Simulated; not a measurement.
# O6NiMoCa2, r2SCAN: a self-consistent calculation at fixed positions

Program: an electronic-structure code (development build), plane waves with its own PAW datasets. The cell is a known structure type with other elements put in, at an estimated volume. It was generated, and needn't be a real material.

## Input

Lengths are in Å, energies in eV and positions fractional. Keys for the starting density, mixing and convergence are left out.

```yaml
crystal:
  lattice:
    - [0.0, 5.403475, 0.0]
    - [5.403475, 0.0, 0.0]
    - [2.701737, 2.701737, -3.843961]
  atoms:
    - { symbol: O, position: [0.2426, 0.2426, 0.5148] }
    - { symbol: O, position: [0.7574, 0.7574, 0.4852] }
    - { symbol: Ni, position: [0.5, 0.5, 0.0] }
    - { symbol: Mo, position: [0.0, 0.0, 0.0] }
    - { symbol: Ca, position: [0.75, 0.25, 0.5] }
    - { symbol: Ca, position: [0.25, 0.75, 0.5] }
    - { symbol: O, position: [0.2187, 0.2689, 0.0] }
    - { symbol: O, position: [0.2689, 0.7813, 0.0] }
    - { symbol: O, position: [0.7813, 0.7311, 0.0] }
    - { symbol: O, position: [0.7311, 0.2187, 0.0] }
kpoints:
  mp_grid: { grid: [4, 4, 5], shift: [0.0, 0.0, 0.0] }
magnetization:
  spin_polarized: false
scf:
  occupations: { method: tetrahedron }
  lower_state_search: "off"
hamiltonian:
  pseudopotentials: { kind: paw }
  xc: r2scan
basis:
  ecutwfc: 500
```

## Result

- Free energy: -17875.1460 eV per cell, -1787.5146 eV per atom (its zero depends on the PAW datasets)
- Valence electrons: 88
- k-points at the start of the run: 42
- Spin: not polarised

Electrons near each atom are the smooth valence density's integral over a sphere (radii in Å: O 0.95, Ni 1.38, Mo 1.40, Ca 1.40). The spheres may overlap, only waves up to 11 Å⁻¹ are summed, and the values aren't ionic charges.

| Atom | Electrons |
|---|---|
| O 1 | 5.80 |
| O 2 | 5.80 |
| Ni 3 | 18.31 |
| Mo 4 | 14.29 |
| Ca 5 | 8.35 |
| Ca 6 | 8.35 |
| O 7 | 5.81 |
| O 8 | 5.81 |
| O 9 | 5.81 |
| O 10 | 5.81 |

Long-wave Fourier components of the smooth valence density, as its integral over the cell times exp(-iG·r), in electrons:

| h k l | d, Å | Re | Im |
|---|---|---|---|
| 0 1 0 | 4.421 | -4.09 | 0.00 |
| 0 1 1 | 4.421 | -4.09 | 0.00 |
| 1 0 0 | 4.421 | -4.09 | 0.00 |
| 1 0 1 | 4.421 | -4.09 | 0.00 |
| 0 0 1 | 3.844 | 21.1 | 0.00 |
| 1 -1 0 | 3.821 | 20.4 | 0.00 |
| 1 1 1 | 3.821 | 20.4 | 0.00 |
| 1 1 2 | 2.710 | 20.9 | 0.00 |
| 1 1 0 | 2.710 | 20.9 | 0.00 |
| 1 -1 1 | 2.710 | 20.9 | 0.00 |
| 1 -1 -1 | 2.710 | 20.9 | 0.00 |
| 0 2 1 | 2.702 | 22.1 | 0.00 |
| 2 0 1 | 2.702 | 22.1 | 0.00 |
| 0 1 2 | 2.315 | -6.70 | 0.00 |

This state isn't known to be the ground state.
